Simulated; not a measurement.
# Na2Ta2Ge2O10, PBE: a self-consistent calculation at fixed positions

Program: an electronic-structure code (development build), plane waves with its own PAW datasets. The cell is a slab in vacuum. It was generated, and needn't be a real material.

## Input

Lengths are in Å, energies in eV and positions fractional. Keys for the starting density, mixing and convergence are left out.

```yaml
crystal:
  lattice:
    - [7.330579, 0.0, 0.0]
    - [1.49225, -5.403489, 0.0]
    - [0.0, 0.0, 20.78875297]
  atoms:
    - { symbol: Na, position: [0.451428, 0.402453, 0.58209572] }
    - { symbol: Na, position: [0.789907, 0.266585, 0.41648374] }
    - { symbol: Ta, position: [0.107902, 0.837454, 0.50378466] }
    - { symbol: Ta, position: [0.624404, 0.836191, 0.5013684] }
    - { symbol: Ge, position: [0.944463, 0.416329, 0.58267431] }
    - { symbol: Ge, position: [0.291707, 0.255033, 0.42237211] }
    - { symbol: O, position: [0.384633, 0.741384, 0.51555963] }
    - { symbol: O, position: [0.851067, 0.916718, 0.48377635] }
    - { symbol: O, position: [0.617159, 0.709563, 0.40887493] }
    - { symbol: O, position: [0.091053, 0.118756, 0.55823882] }
    - { symbol: O, position: [0.629616, 0.947787, 0.59112507] }
    - { symbol: O, position: [0.149546, 0.55389, 0.44363245] }
    - { symbol: O, position: [0.09293, 0.621796, 0.57755542] }
    - { symbol: O, position: [0.763128, 0.485334, 0.52967133] }
    - { symbol: O, position: [0.155053, 0.037791, 0.42475008] }
    - { symbol: O, position: [0.480033, 0.189527, 0.47146463] }
kpoints:
  mp_grid: { grid: [3, 4, 1], shift: [0.0, 0.0, 0.0] }
magnetization:
  spin_polarized: false
scf:
  occupations: { method: cold, width: 0.051 }
  lower_state_search: "off"
hamiltonian:
  pseudopotentials: { kind: paw }
  xc: pbe
efield:
  axis: 3
  dipole_correction: true
basis:
  ecutwfc: 420
```

## Result

- Free energy: -37104.4954 eV per cell, -2319.0310 eV per atom (its zero depends on the PAW datasets)
- Energy extrapolated to zero smearing: -37104.4971 eV per cell
- Valence electrons: 132
- k-points at the start of the run: 7
- Spin: not polarised

Electrons near each atom are the smooth valence density's integral over a sphere (radii in Å: Na 1.40, Ta 1.40, Ge 1.40, O 0.95). The spheres may overlap, only waves up to 11 Å⁻¹ are summed, and the values aren't ionic charges.

| Atom | Electrons |
|---|---|
| Na 1 | 8.24 |
| Na 2 | 8.22 |
| Ta 3 | 12.07 |
| Ta 4 | 11.87 |
| Ge 5 | 14.26 |
| Ge 6 | 14.37 |
| O 7 | 5.77 |
| O 8 | 5.91 |
| O 9 | 5.49 |
| O 10 | 5.76 |
| O 11 | 5.55 |
| O 12 | 5.74 |
| O 13 | 5.75 |
| O 14 | 5.80 |
| O 15 | 5.71 |
| O 16 | 5.80 |

Long-wave Fourier components of the smooth valence density, as its integral over the cell times exp(-iG·r), in electrons:

| h k l | d, Å | Re | Im |
|---|---|---|---|
| 0 0 1 | 20.789 | -121 | 0.89 |
| 0 0 2 | 10.394 | 90.2 | -1.39 |
| 1 0 0 | 7.066 | 5.31 | -3.21 |
| 0 0 3 | 6.930 | -49.7 | 1.30 |
| 1 0 1 | 6.690 | -9.02 | 7.57 |
| 1 0 -1 | 6.690 | -0.56 | -1.35 |
| 1 0 2 | 5.844 | 10.7 | -10.3 |
| 1 0 -2 | 5.844 | -4.16 | 5.03 |
| 0 1 0 | 5.404 | -2.24 | -2.26 |
| 0 1 1 | 5.230 | -3.21 | -6.59 |
| 0 1 -1 | 5.230 | 4.64 | 6.62 |
| 0 0 4 | 5.197 | 10.4 | -0.70 |
| 1 1 0 | 4.979 | -12.0 | -2.63 |
| 1 0 3 | 4.947 | -9.83 | 10.3 |

This state isn't known to be the ground state.
